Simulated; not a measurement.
# Sb2Na6, a composed functional: a self-consistent calculation at fixed positions

Program: an electronic-structure code (development build), plane waves with its own PAW datasets. The cell is strained, with displaced atoms. It was generated, and needn't be a real material.

## Input

Lengths are in Å, energies in eV and positions fractional. Keys for the starting density, mixing and convergence are left out.

```yaml
crystal:
  lattice:
    - [5.102096, 0.213753, -0.04572]
    - [-2.365932, 4.523335, -0.063205]
    - [-0.081075, -0.176229, 8.993368]
  atoms:
    - { symbol: Sb, position: [0.261915, 0.594789, 0.237082] }
    - { symbol: Sb, position: [0.728435, 0.325269, 0.791419] }
    - { symbol: Na, position: [0.022613, 0.030266, 0.241742] }
    - { symbol: Na, position: [0.027071, 0.014525, 0.738319] }
    - { symbol: Na, position: [0.282485, 0.678555, 0.616338] }
    - { symbol: Na, position: [0.747785, 0.388225, 0.097721] }
    - { symbol: Na, position: [0.384797, 0.639384, 0.905657] }
    - { symbol: Na, position: [0.676848, 0.313716, 0.420385] }
kpoints:
  mp_grid: { grid: [3, 3, 1], shift: [0, 0, 0] }
magnetization:
  spin_polarized: false
scf:
  occupations: { method: fermi_dirac }
hamiltonian:
  pseudopotentials: { kind: paw }
  xc: { exchange: pbe, correlation: pbe, exx: { coeff: 0.355 } }
basis:
  ecutwfc: 420
```

## Result

The hybrid ran on the mesh above. Its free energy and density were then corrected to a 4×4×2 mesh, by adding the change that a PBE run showed between the two meshes.

- Free energy: -21902.2417 eV per cell, -2737.7802 eV per atom (its zero depends on the PAW datasets)
- Valence electrons: 84
- k-points at the start of the run: 5
- Spin: not polarised

Electrons near each atom are the smooth valence density's integral over a sphere (radii in Å: Sb 1.40, Na 1.40). The spheres may overlap, only waves up to 11 Å⁻¹ are summed, and the values aren't ionic charges.

| Atom | Electrons |
|---|---|
| Sb 1 | 13.24 |
| Sb 2 | 13.24 |
| Na 3 | 8.43 |
| Na 4 | 8.39 |
| Na 5 | 8.28 |
| Na 6 | 8.47 |
| Na 7 | 8.34 |
| Na 8 | 8.25 |

Long-wave Fourier components of the smooth valence density, as its integral over the cell times exp(-iG·r), in electrons:

| h k l | d, Å | Re | Im |
|---|---|---|---|
| 0 0 1 | 8.988 | 4.85 | 0.96 |
| 1 0 0 | 4.618 | 1.77 | -0.51 |
| 0 1 0 | 4.616 | -17.3 | -5.33 |
| 0 0 2 | 4.494 | -26.7 | 0.83 |
| 1 -1 0 | 4.311 | -16.1 | 3.78 |
| 0 1 -1 | 4.169 | -7.51 | -4.56 |
| 1 0 -1 | 4.163 | 5.57 | 6.70 |
| 1 0 1 | 4.054 | -7.86 | 0.34 |
| 0 1 1 | 4.046 | -4.29 | 3.98 |
| 1 -1 1 | 3.893 | 5.01 | -0.08 |
| 1 -1 -1 | 3.881 | -1.66 | 4.47 |
| 0 1 -2 | 3.281 | -14.4 | 2.76 |
| 1 0 -2 | 3.275 | -7.82 | 14.6 |
| 1 0 2 | 3.169 | -22.9 | -1.60 |

This state isn't known to be the ground state.
